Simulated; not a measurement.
# SbAu, r2SCAN: a self-consistent calculation at fixed positions

Program: an electronic-structure code (development build), plane waves with its own PAW datasets. The cell is a known structure type with other elements put in, at an estimated volume. It was generated, and needn't be a real material.

## Input

Lengths are in Å, energies in eV and positions fractional. Keys for the starting density, mixing and convergence are left out.

```yaml
crystal:
  lattice:
    - [3.572281, 0.0, 0.0]
    - [0.0, 3.572281, 0.0]
    - [0.0, 0.0, 3.572281]
  atoms:
    - { symbol: Sb, position: [0.5, 0.5, 0.5] }
    - { symbol: Au, position: [0.0, 0.0, 0.0] }
kpoints:
  mp_grid: { grid: [5, 5, 5], shift: [0.0, 0.0, 0.0] }
magnetization:
  spin_polarized: false
scf:
  occupations: { method: fermi_dirac }
  lower_state_search: "off"
hamiltonian:
  pseudopotentials: { kind: paw }
  xc: r2scan
basis:
  ecutwfc: 500
```

## Result

- Free energy: -19661.9610 eV per cell, -9830.9805 eV per atom (its zero depends on the PAW datasets)
- Energy extrapolated to zero smearing: -19661.9290 eV per cell
- Valence electrons: 34
- k-points at the start of the run: 10
- Spin: not polarised

Electrons near each atom are the smooth valence density's integral over a sphere (radii in Å: Sb 1.40, Au 1.40). The spheres may overlap, only waves up to 11 Å⁻¹ are summed, and the values aren't ionic charges.

| Atom | Electrons |
|---|---|
| Sb 1 | 12.93 |
| Au 2 | 17.76 |

Long-wave Fourier components of the smooth valence density, as its integral over the cell times exp(-iG·r), in electrons:

| h k l | d, Å | Re | Im |
|---|---|---|---|
| 0 0 1 | 3.572 | 3.37 | 0.00 |
| 0 1 0 | 3.572 | 3.37 | 0.00 |
| 1 0 0 | 3.572 | 3.37 | 0.00 |
| 0 1 1 | 2.526 | 17.4 | 0.00 |
| 0 1 -1 | 2.526 | 17.4 | 0.00 |
| 1 0 1 | 2.526 | 17.4 | 0.00 |
| 1 0 -1 | 2.526 | 17.4 | 0.00 |
| 1 1 0 | 2.526 | 17.4 | 0.00 |
| 1 -1 0 | 2.526 | 17.4 | 0.00 |
| 1 1 1 | 2.062 | 1.34 | 0.00 |
| 1 1 -1 | 2.062 | 1.34 | 0.00 |
| 1 -1 1 | 2.062 | 1.34 | 0.00 |
| 1 -1 -1 | 2.062 | 1.34 | 0.00 |
| 0 0 2 | 1.786 | 10.8 | 0.00 |

This state isn't known to be the ground state.
